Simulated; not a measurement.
# Tl2Ga2Se3, r2SCANh: a self-consistent calculation at fixed positions

Program: an electronic-structure code (development build), plane waves with its own PAW datasets. The cell is a crystal's, with a point defect. It was generated, and needn't be a real material.

## Input

Lengths are in Å, energies in eV and positions fractional. Keys for the starting density, mixing and convergence are left out.

```yaml
crystal:
  lattice:
    - [0.085519, -0.057561, 6.458783]
    - [3.997276, -3.9786, 3.31917]
    - [3.989037, 4.05588, -3.211848]
  atoms:
    - { symbol: Tl, position: [0.2227, 0.022631, 0.987982] }
    - { symbol: Tl, position: [0.779421, 0.976201, 0.001262] }
    - { symbol: Ga, position: [0.734205, 0.503025, 0.475319] }
    - { symbol: Ga, position: [0.265878, 0.482963, 0.513238] }
    - { symbol: Se, position: [0.155958, 0.161412, 0.492701] }
    - { symbol: Se, position: [0.31206, 0.486604, 0.17217] }
    - { symbol: Se, position: [0.851879, 0.802537, 0.513227] }
kpoints:
  mp_grid: { grid: [2, 2, 2], shift: [0, 0, 0] }
magnetization:
  spin_polarized: false
scf:
  occupations: { method: fermi_dirac }
hamiltonian:
  pseudopotentials: { kind: paw }
  xc: r2scanh
total_charge: -1
basis:
  ecutwfc: 500
```

## Result

The hybrid ran on the mesh above. Its free energy and density were then corrected to a 4×3×3 mesh, by adding the change that an r2SCAN run showed between the two meshes.

- Free energy: -46922.8675 eV per cell, -6703.2668 eV per atom (its zero depends on the PAW datasets)
- Valence electrons: 101
- k-points at the start of the run: 8
- Spin: not polarised

Electrons near each atom are the smooth valence density's integral over a sphere (radii in Å: Tl 1.40, Ga 1.40, Se 1.40). The spheres may overlap, only waves up to 11 Å⁻¹ are summed, and the values aren't ionic charges.

| Atom | Electrons |
|---|---|
| Tl 1 | 11.21 |
| Tl 2 | 11.22 |
| Ga 3 | 12.04 |
| Ga 4 | 12.10 |
| Se 5 | 15.11 |
| Se 6 | 15.15 |
| Se 7 | 15.15 |

Long-wave Fourier components of the smooth valence density, as its integral over the cell times exp(-iG·r), in electrons:

| h k l | d, Å | Re | Im |
|---|---|---|---|
| 0 0 1 | 5.698 | -23.2 | -12.0 |
| 0 1 0 | 5.587 | -4.02 | -0.77 |
| 1 1 0 | 5.087 | -7.79 | 12.1 |
| 1 1 -1 | 5.064 | 6.88 | 11.5 |
| 1 0 0 | 4.973 | 11.9 | -13.1 |
| 1 0 -1 | 4.955 | -3.28 | -10.5 |
| 0 1 1 | 3.991 | 18.9 | 11.6 |
| 0 1 -1 | 3.987 | 23.3 | -13.1 |
| 2 1 -1 | 3.228 | 0.24 | 6.75 |
| 1 1 1 | 3.164 | 19.1 | 2.62 |
| 1 2 0 | 3.148 | -25.7 | -15.5 |
| 1 1 -2 | 3.147 | -28.6 | -4.69 |
| 1 2 -1 | 3.141 | 25.4 | -2.47 |
| 1 0 1 | 3.135 | -18.1 | -0.37 |

This state isn't known to be the ground state.
